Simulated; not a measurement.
# SbSe4Na3, PBE: a self-consistent calculation at fixed positions

Program: an electronic-structure code (development build), plane waves with its own PAW datasets. The cell is strained, with displaced atoms. It was generated, and needn't be a real material.

## Input

Lengths are in Å, energies in eV and positions fractional. Keys for the starting density, mixing and convergence are left out.

```yaml
crystal:
  lattice:
    - [-3.8604, 3.835501, 3.776475]
    - [3.815414, -3.918797, 3.814785]
    - [3.93716, 3.995557, -3.859771]
  atoms:
    - { symbol: Sb, position: [0.993093, 0.991013, 0.000466] }
    - { symbol: Se, position: [0.377946, 0.376353, 0.376478] }
    - { symbol: Se, position: [0.624816, 0.00385, 0.005578] }
    - { symbol: Se, position: [0.003049, 0.995905, 0.62071] }
    - { symbol: Se, position: [0.996868, 0.617579, 0.996861] }
    - { symbol: Na, position: [0.999499, 0.502981, 0.495698] }
    - { symbol: Na, position: [0.502895, 0.001117, 0.508384] }
    - { symbol: Na, position: [0.497037, 0.500867, 0.004755] }
kpoints:
  mp_grid: { grid: [4, 4, 3], shift: [0.0, 0.5, 0.0] }
magnetization:
  spin_polarized: false
scf:
  occupations: { method: gaussian, width: 0.1468 }
  lower_state_search: "off"
hamiltonian:
  pseudopotentials: { kind: paw }
  xc: pbe
basis:
  ecutwfc: 420
```

## Result

- Free energy: -32825.7719 eV per cell, -4103.2215 eV per atom (its zero depends on the PAW datasets)
- Energy extrapolated to zero smearing: -32825.7719 eV per cell
- Valence electrons: 106
- k-points at the start of the run: 24
- Spin: not polarised

Electrons near each atom are the smooth valence density's integral over a sphere (radii in Å: Sb 1.40, Se 1.40, Na 1.40). The spheres may overlap, only waves up to 11 Å⁻¹ are summed, and the values aren't ionic charges.

| Atom | Electrons |
|---|---|
| Sb 1 | 13.15 |
| Se 2 | 14.95 |
| Se 3 | 14.98 |
| Se 4 | 14.92 |
| Se 5 | 14.98 |
| Na 6 | 8.18 |
| Na 7 | 8.16 |
| Na 8 | 8.18 |

Long-wave Fourier components of the smooth valence density, as the integral over the cell of the density times exp(-iG·r), in electrons:

| h k l | d, Å | Re | Im |
|---|---|---|---|
| 0 0 1 | 5.563 | 12.3 | -0.47 |
| 0 1 -1 | 5.508 | 12.4 | -0.29 |
| 1 -1 0 | 5.455 | 12.1 | -0.81 |
| 1 0 -1 | 5.454 | 11.8 | 0.61 |
| 0 1 0 | 5.392 | 12.0 | 0.45 |
| 1 0 0 | 5.392 | 12.4 | 0.73 |
| 1 -1 1 | 3.914 | -3.34 | 0.16 |
| 1 -1 -1 | 3.876 | -4.86 | 1.10 |
| 1 1 -1 | 3.795 | -4.11 | 1.06 |
| 0 1 -2 | 3.225 | -2.16 | 29.4 |
| 1 0 -2 | 3.203 | -2.01 | 25.7 |
| 1 -2 1 | 3.170 | -1.51 | 26.0 |
| 1 1 -2 | 3.170 | -2.41 | 28.1 |
| 1 0 1 | 3.165 | -1.83 | 27.8 |

This state isn't known to be the ground state.
